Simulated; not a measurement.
# Bi2P2F2, PBE0: a self-consistent calculation at fixed positions

Program: an electronic-structure code (development build), plane waves with its own PAW datasets. The cell is a known structure type with other elements put in, at an estimated volume. It was generated, and needn't be a real material.

## Input

Lengths are in Å, energies in eV and positions fractional. Keys for the starting density, mixing and convergence are left out.

```yaml
crystal:
  lattice:
    - [4.024122, 0.0, 0.0]
    - [0.0, 4.024122, 0.0]
    - [0.0, 0.0, 6.682533]
  atoms:
    - { symbol: Bi, position: [0.0, 0.5, 0.208] }
    - { symbol: Bi, position: [0.5, 0.0, 0.792] }
    - { symbol: P, position: [0.0, 0.0, 0.0] }
    - { symbol: P, position: [0.5, 0.5, 0.0] }
    - { symbol: F, position: [0.0, 0.5, 0.65] }
    - { symbol: F, position: [0.5, 0.0, 0.35] }
kpoints:
  mp_grid: { grid: [3, 3, 2], shift: [0, 0, 0] }
magnetization:
  spin_polarized: false
scf:
  occupations: { method: gaussian, width: 0.099 }
hamiltonian:
  pseudopotentials: { kind: paw }
  xc: pbe0
basis:
  ecutwfc: 420
```

## Result

The hybrid ran on the mesh above. Its free energy and density were then corrected to a 5×5×3 mesh, by adding the change that a PBE run showed between the two meshes.

- Free energy: -27917.5917 eV per cell, -4652.9320 eV per atom (its zero depends on the PAW datasets)
- Valence electrons: 54
- k-points at the start of the run: 6
- Spin: not polarised

Electrons near each atom are the smooth valence density's integral over a sphere (radii in Å: Bi 1.40, P 1.39, F 0.96). The spheres may overlap, only waves up to 11 Å⁻¹ are summed, and the values aren't ionic charges.

| Atom | Electrons |
|---|---|
| Bi 1 | 13.07 |
| Bi 2 | 13.07 |
| P 3 | 5.02 |
| P 4 | 5.02 |
| F 5 | 6.66 |
| F 6 | 6.66 |

Long-wave Fourier components of the smooth valence density, as its integral over the cell times exp(-iG·r), in electrons:

| h k l | d, Å | Re | Im |
|---|---|---|---|
| 0 0 1 | 6.683 | 6.66 | 0.00 |
| 0 1 1 | 3.447 | 0.00 | 7.71 |
| 0 1 -1 | 3.447 | 0.00 | -7.71 |
| 1 0 1 | 3.447 | 0.00 | -7.71 |
| 1 0 -1 | 3.447 | 0.00 | 7.71 |
| 0 0 2 | 3.341 | -14.3 | 0.00 |
| 1 1 0 | 2.845 | -22.5 | 0.00 |
| 1 -1 0 | 2.845 | -22.5 | 0.00 |
| 1 1 1 | 2.618 | 5.06 | 0.00 |
| 1 1 -1 | 2.618 | 5.06 | 0.00 |
| 1 -1 1 | 2.618 | 5.06 | 0.00 |
| 1 -1 -1 | 2.618 | 5.06 | 0.00 |
| 0 1 2 | 2.571 | 0.00 | 16.3 |
| 0 1 -2 | 2.571 | 0.00 | -16.3 |

This state isn't known to be the ground state.
